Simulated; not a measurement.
# N2As2In6, a composed functional: a self-consistent calculation at fixed positions

Program: an electronic-structure code (development build), plane waves with its own PAW datasets. The cell is disordered. It was generated, and needn't be a real material.

## Input

Lengths are in Å, energies in eV and positions fractional. Keys for the starting density, mixing and convergence are left out.

```yaml
crystal:
  lattice:
    - [5.848276, -1.069038, -0.109581]
    - [-0.714188, 5.534384, 0.499555]
    - [-0.680212, 0.216613, 6.109129]
  atoms:
    - { symbol: "N", position: [0.370553, 0.574481, 0.280244] }
    - { symbol: "N", position: [0.289618, 0.532558, 0.792669] }
    - { symbol: As, position: [0.52888, 0.987401, 0.869221] }
    - { symbol: As, position: [0.126531, 0.239876, 0.114834] }
    - { symbol: In, position: [0.193369, 0.809331, 0.474048] }
    - { symbol: In, position: [0.741166, 0.909133, 0.297295] }
    - { symbol: In, position: [0.089674, 0.727257, 0.009065] }
    - { symbol: In, position: [0.60234, 0.430198, 0.054666] }
    - { symbol: In, position: [0.014783, 0.134924, 0.684708] }
    - { symbol: In, position: [0.669999, 0.408775, 0.535525] }
kpoints:
  mp_grid: { grid: [3, 4, 3], shift: [0.5, 0.0, 0.5] }
magnetization:
  spin_polarized: false
scf:
  occupations: { method: fermi_dirac }
  lower_state_search: "off"
hamiltonian:
  pseudopotentials: { kind: paw }
  xc: { exchange: slater, correlation: lda }
basis:
  ecutwfc: 420
```

## Result

- Free energy: -43032.5847 eV per cell, -4303.2585 eV per atom (its zero depends on the PAW datasets)
- Energy extrapolated to zero smearing: -43032.5120 eV per cell
- Valence electrons: 118
- k-points at the start of the run: 19
- Spin: not polarised

Electrons near each atom are the smooth valence density's integral over a sphere (radii in Å: N 1.02, As 1.40, In 1.40). The spheres may overlap, only waves up to 11 Å⁻¹ are summed, and the values aren't ionic charges.

| Atom | Electrons |
|---|---|
| N 1 | 4.58 |
| N 2 | 4.51 |
| As 3 | 13.95 |
| As 4 | 14.01 |
| In 5 | 11.49 |
| In 6 | 11.58 |
| In 7 | 11.58 |
| In 8 | 11.55 |
| In 9 | 11.55 |
| In 10 | 11.46 |

Long-wave Fourier components of the smooth valence density, as its integral over the cell times exp(-iG·r), in electrons:

| h k l | d, Å | Re | Im |
|---|---|---|---|
| 0 0 1 | 6.064 | 11.6 | -3.22 |
| 1 0 0 | 5.637 | 1.30 | -4.76 |
| 0 1 0 | 5.308 | 5.22 | -1.09 |
| 1 -1 0 | 4.590 | 1.06 | 2.10 |
| 1 0 -1 | 4.344 | -5.13 | -4.38 |
| 0 1 1 | 4.214 | 4.08 | 1.51 |
| 1 -1 -1 | 3.996 | -2.25 | 16.9 |
| 1 0 1 | 3.942 | -1.12 | -9.27 |
| 0 1 -1 | 3.805 | -6.66 | -11.5 |
| 1 1 0 | 3.401 | 14.4 | -0.52 |
| 1 -1 1 | 3.396 | 2.46 | -9.06 |
| 0 0 2 | 3.032 | 10.5 | -4.81 |
| 1 1 1 | 2.975 | -11.9 | 6.50 |
| 1 1 -1 | 2.957 | -20.7 | 3.97 |

This state isn't known to be the ground state.
